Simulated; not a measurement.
# FNa, PBE: a self-consistent calculation at fixed positions

Program: an electronic-structure code (development build), plane waves with its own PAW datasets. The system is an isolated atom, molecule or cluster in a periodic box.

## Input

Lengths are in Å, energies in eV and positions fractional. Keys for the starting density, mixing and convergence are left out.

```yaml
crystal:
  lattice:
    - [11.553694, 0.0, 0.0]
    - [0.0, 11.553694, 0.0]
    - [0.0, 0.0, 11.553694]
  atoms:
    - { symbol: F, position: [0.5, 0.5, 0.400593639], spin: 1.0 }
    - { symbol: Na, position: [0.5, 0.5, 0.599406361], spin: 1.0 }
kpoints:
  mp_grid: { grid: [1, 1, 1], shift: [0.0, 0.0, 0.0] }
magnetization:
  spin_polarized: true
scf:
  occupations: { method: fermi_dirac }
hamiltonian:
  pseudopotentials: { kind: paw }
  xc: pbe
basis:
  ecutwfc: 420
```

## Result

- Free energy: -2294.4453 eV per cell, -1147.2227 eV per atom (its zero depends on the PAW datasets)
- Energy extrapolated to zero smearing: -2294.4453 eV per cell
- Valence electrons: 16
- k-points at the start of the run: 1
- Spin: collinear, with every site's spin moment under 0.01 μB

Electrons near each atom are the smooth valence density's integral over a sphere (radii in Å: F 0.96, Na 1.40). The spheres may overlap, only waves up to 11 Å⁻¹ are summed, and the values aren't ionic charges.

| Atom | Electrons |
|---|---|
| F 1 | 6.60 |
| Na 2 | 8.12 |

Long-wave Fourier components of the smooth valence density, as its integral over the cell times exp(-iG·r), in electrons:

| h k l | d, Å | Re | Im |
|---|---|---|---|
| 0 0 1 | 11.554 | -12.8 | 0.24 |
| 0 1 0 | 11.554 | -15.7 | 0.00 |
| 1 0 0 | 11.554 | -15.7 | 0.00 |
| 0 1 1 | 8.170 | 12.5 | -0.29 |
| 0 1 -1 | 8.170 | 12.5 | 0.29 |
| 1 0 1 | 8.170 | 12.5 | -0.29 |
| 1 0 -1 | 8.170 | 12.5 | 0.29 |
| 1 1 0 | 8.170 | 15.4 | 0.00 |
| 1 -1 0 | 8.170 | 15.4 | 0.00 |
| 1 1 1 | 6.670 | -12.3 | 0.34 |
| 1 1 -1 | 6.670 | -12.3 | -0.34 |
| 1 -1 1 | 6.670 | -12.3 | 0.34 |
| 1 -1 -1 | 6.670 | -12.3 | -0.34 |
| 0 0 2 | 5.777 | 4.80 | -0.58 |

This state isn't known to be the ground state.
